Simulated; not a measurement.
# Na2Pd4, PBE: a self-consistent calculation at fixed positions

Program: an electronic-structure code (development build), plane waves with its own PAW datasets. The cell is a known structure type with other elements put in, then strained and with its atoms displaced. It was generated, and needn't be a real material.

## Input

Lengths are in Å, energies in eV and positions fractional. Keys for the starting density, mixing and convergence are left out.

```yaml
crystal:
  lattice:
    - [0.00869, 3.822132, 3.700463]
    - [3.81484, 0.008629, 3.700523]
    - [3.79201, 3.799362, 0.03146]
  atoms:
    - { symbol: Na, position: [0.086588, 0.063979, 0.858437] }
    - { symbol: Na, position: [0.293442, 0.207255, 0.274314] }
    - { symbol: Pd, position: [0.680466, 0.666653, 0.516846] }
    - { symbol: Pd, position: [0.13601, 0.643805, 0.553114] }
    - { symbol: Pd, position: [0.598674, 0.602741, 0.184019] }
    - { symbol: Pd, position: [0.674487, 0.166707, 0.559778] }
kpoints:
  mp_grid: { grid: [4, 4, 4], shift: [0.5, 0.0, 0.5] }
magnetization:
  spin_polarized: false
scf:
  occupations: { method: fermi_dirac }
  lower_state_search: "off"
hamiltonian:
  pseudopotentials: { kind: paw }
  xc: pbe
basis:
  ecutwfc: 420
```

## Result

- Free energy: -30861.2745 eV per cell, -5143.5458 eV per atom (its zero depends on the PAW datasets)
- Energy extrapolated to zero smearing: -30861.1951 eV per cell
- Valence electrons: 90
- k-points at the start of the run: 32
- Spin: not polarised

Electrons near each atom are the smooth valence density's integral over a sphere (radii in Å: Na 1.40, Pd 1.40). The spheres may overlap, only waves up to 11 Å⁻¹ are summed, and the values aren't ionic charges.

| Atom | Electrons |
|---|---|
| Na 1 | 8.40 |
| Na 2 | 8.46 |
| Pd 3 | 17.57 |
| Pd 4 | 17.58 |
| Pd 5 | 17.93 |
| Pd 6 | 17.61 |

Long-wave Fourier components of the smooth valence density, as its integral over the cell times exp(-iG·r), in electrons:

| h k l | d, Å | Re | Im |
|---|---|---|---|
| 1 1 1 | 4.364 | -11.6 | -12.6 |
| 0 1 0 | 4.349 | -11.5 | 9.83 |
| 1 0 0 | 4.349 | -10.6 | 12.3 |
| 0 0 1 | 4.314 | -32.0 | -3.22 |
| 1 0 1 | 3.806 | 3.69 | 4.95 |
| 0 1 1 | 3.799 | 10.3 | 3.92 |
| 1 1 0 | 3.685 | 3.11 | -5.09 |
| 1 -1 0 | 2.694 | 11.6 | -4.81 |
| 1 1 2 | 2.684 | 11.1 | 9.59 |
| 2 1 1 | 2.659 | 10.2 | -9.05 |
| 1 2 1 | 2.656 | 12.7 | 6.53 |
| 0 1 -1 | 2.636 | 5.07 | -16.0 |
| 1 0 -1 | 2.634 | 2.29 | -22.8 |
| 2 0 1 | 2.294 | 20.8 | 16.3 |

This state isn't known to be the ground state.
